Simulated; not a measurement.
# PbF6Ni, r2SCAN with spin-orbit coupling: a self-consistent calculation at fixed positions

Program: an electronic-structure code (development build), plane waves with its own PAW datasets. The cell is a known structure type with other elements put in, then strained and with its atoms displaced. It was generated, and needn't be a real material.

## Input

Lengths are in Å, energies in eV and positions fractional. Keys for the starting density, mixing and convergence are left out.

```yaml
crystal:
  lattice:
    - [2.571047, 4.43394, -0.049516]
    - [-2.665727, 4.488604, -0.010056]
    - [-0.004164, -3.005316, 4.904337]
  atoms:
    - { symbol: Pb, position: [0.494538, 0.516147, 0.512822] }
    - { symbol: F, position: [0.226936, 0.602171, 0.747611] }
    - { symbol: F, position: [0.903768, 0.240057, 0.756465] }
    - { symbol: F, position: [0.630663, 0.89555, 0.759529] }
    - { symbol: F, position: [0.768009, 0.379528, 0.236887] }
    - { symbol: F, position: [0.102377, 0.760199, 0.232107] }
    - { symbol: F, position: [0.390234, 0.104828, 0.255674] }
    - { symbol: Ni, position: [0.997499, 0.029534, 0.994274], spin: 2, spin_axis: [-0.00072, -0.52249, 0.85265] }
kpoints:
  mp_grid: { grid: [4, 4, 4], shift: [0.5, 0.5, 0.0] }
magnetization:
  noncollinear: true
  spin_orbit: true
scf:
  occupations: { method: fermi_dirac }
hamiltonian:
  pseudopotentials: { kind: paw_fr }
  xc: r2scan
basis:
  ecutwfc: 500
```

## Result

- Free energy: -22588.7179 eV per cell, -2823.5897 eV per atom (its zero depends on the PAW datasets)
- Energy extrapolated to zero smearing: -22588.7155 eV per cell
- Valence electrons: 74
- k-points at the start of the run: 64
- Spin: spinor wavefunctions
- Total spin moment of the cell: about (0.0, -1.1, 1.7) μB

Electrons near each atom are the smooth valence density's integral over a sphere (radii in Å: Pb 1.40, F 0.96, Ni 1.38). The spheres may overlap, only waves up to 11 Å⁻¹ are summed, and the values aren't ionic charges. The spin moments are the program's own, under a smooth weight round each atom that overlaps its neighbours', so an atom can show some of a neighbour's spin and they needn't add up to the total.

| Atom | Electrons | Spin moment (x, y, z), μB |
|---|---|---|
| Pb 1 | 11.92 | 0.00, -0.01, 0.01 |
| F 2 | 6.69 | 0.00, -0.04, 0.06 |
| F 3 | 6.73 | 0.00, -0.07, 0.11 |
| F 4 | 6.72 | 0.00, -0.05, 0.07 |
| F 5 | 6.70 | 0.00, -0.06, 0.09 |
| F 6 | 6.68 | 0.00, -0.04, 0.06 |
| F 7 | 6.70 | 0.00, -0.05, 0.09 |
| Ni 8 | 17.58 | 0.00, -0.90, 1.46 |

Long-wave Fourier components of the smooth valence density, as its integral over the cell times exp(-iG·r), in electrons:

| h k l | d, Å | Re | Im |
|---|---|---|---|
| 0 0 1 | 4.884 | 6.93 | 1.37 |
| 0 1 0 | 4.360 | 6.40 | -2.40 |
| 1 1 -1 | 4.283 | 8.02 | -2.45 |
| 1 0 0 | 4.256 | 8.21 | 0.34 |
| 0 1 -1 | 3.859 | 26.2 | -2.56 |
| 1 0 -1 | 3.852 | 27.5 | 0.56 |
| 1 1 0 | 3.787 | 25.3 | -1.92 |
| 0 1 1 | 2.864 | 17.0 | -3.30 |
| 1 1 -2 | 2.849 | 17.2 | -1.31 |
| 1 0 1 | 2.807 | 17.5 | 1.77 |
| 1 -1 0 | 2.618 | 4.28 | 3.90 |
| 1 2 -1 | 2.609 | 1.80 | -5.08 |
| 2 1 -1 | 2.562 | 5.32 | -1.46 |
| 1 0 -2 | 2.474 | 4.65 | -0.91 |

This state isn't known to be the ground state.
